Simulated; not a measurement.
# Gd2Ru4Si2C2, a composed functional: a self-consistent calculation at fixed positions

Program: an electronic-structure code (development build), plane waves with its own PAW datasets. The cell is strained, with displaced atoms. It was generated, and needn't be a real material.

## Input

Lengths are in Å, energies in eV and positions fractional. Keys for the starting density, mixing and convergence are left out.

```yaml
crystal:
  lattice:
    - [3.957644, 0.02511, -0.003579]
    - [1.942537, -5.698897, 0.026365]
    - [0.006687, 0.036409, -7.301039]
  atoms:
    - { symbol: Gd, position: [0.031862, 0.905139, 0.747896] }
    - { symbol: Gd, position: [0.963138, 0.081583, 0.258403] }
    - { symbol: Ru, position: [0.675933, 0.65355, 0.444182] }
    - { symbol: Ru, position: [0.343467, 0.344256, 0.94272] }
    - { symbol: Ru, position: [0.336535, 0.3282, 0.560159] }
    - { symbol: Ru, position: [0.679606, 0.670955, 0.050809] }
    - { symbol: Si, position: [0.763332, 0.474339, 0.746454] }
    - { symbol: Si, position: [0.245266, 0.542516, 0.248313] }
    - { symbol: C, position: [0.49891, 0.017948, 0.998131] }
    - { symbol: C, position: [0.505532, 0.989772, 0.502571] }
kpoints:
  mp_grid: { grid: [5, 3, 3], shift: [0.0, 0.5, 0.5] }
magnetization:
  spin_polarized: false
scf:
  occupations: { method: fermi_dirac, width: 0.0194 }
  lower_state_search: "off"
hamiltonian:
  pseudopotentials: { kind: paw }
  xc: { exchange: { b88: 0.67, rpbe: 0.33 }, correlation: lyp }
basis:
  ecutwfc: 420
```

## Result

- Free energy: -44026.5045 eV per cell, -4402.6505 eV per atom (its zero depends on the PAW datasets)
- Energy extrapolated to zero smearing: -44026.4926 eV per cell
- Valence electrons: 116
- k-points at the start of the run: 23
- Spin: not polarised

Electrons near each atom are the smooth valence density's integral over a sphere (radii in Å: Gd 1.40, Ru 1.40, Si 1.40, C 1.06). The spheres may overlap, only waves up to 11 Å⁻¹ are summed, and the values aren't ionic charges.

| Atom | Electrons |
|---|---|
| Gd 1 | 15.83 |
| Gd 2 | 15.82 |
| Ru 3 | 15.41 |
| Ru 4 | 15.42 |
| Ru 5 | 15.34 |
| Ru 6 | 15.31 |
| Si 7 | 3.76 |
| Si 8 | 3.68 |
| C 9 | 3.81 |
| C 10 | 3.82 |

Long-wave Fourier components of the smooth valence density, as the integral over the cell of the density times exp(-iG·r), in electrons:

| h k l | d, Å | Re | Im |
|---|---|---|---|
| 0 0 1 | 7.301 | -0.86 | 1.05 |
| 0 1 0 | 5.711 | -1.66 | 1.07 |
| 0 1 -1 | 4.520 | -2.25 | 1.93 |
| 0 1 1 | 4.477 | 0.67 | 0.18 |
| 1 0 0 | 3.754 | -3.67 | 1.73 |
| 1 1 0 | 3.725 | -4.29 | 2.65 |
| 0 0 2 | 3.650 | 12.2 | 1.08 |
| 1 0 1 | 3.345 | 13.6 | -0.81 |
| 1 0 -1 | 3.332 | -15.6 | 1.06 |
| 1 1 -1 | 3.320 | 16.7 | 2.27 |
| 1 1 1 | 3.316 | -17.9 | 1.37 |
| 0 1 -2 | 3.090 | -26.9 | 0.08 |
| 0 1 2 | 3.062 | -26.6 | -0.81 |
| 0 2 0 | 2.855 | -1.98 | 0.19 |

This state isn't known to be the ground state. Spin polarisation was switched off, and a magnetic state may lie much lower.
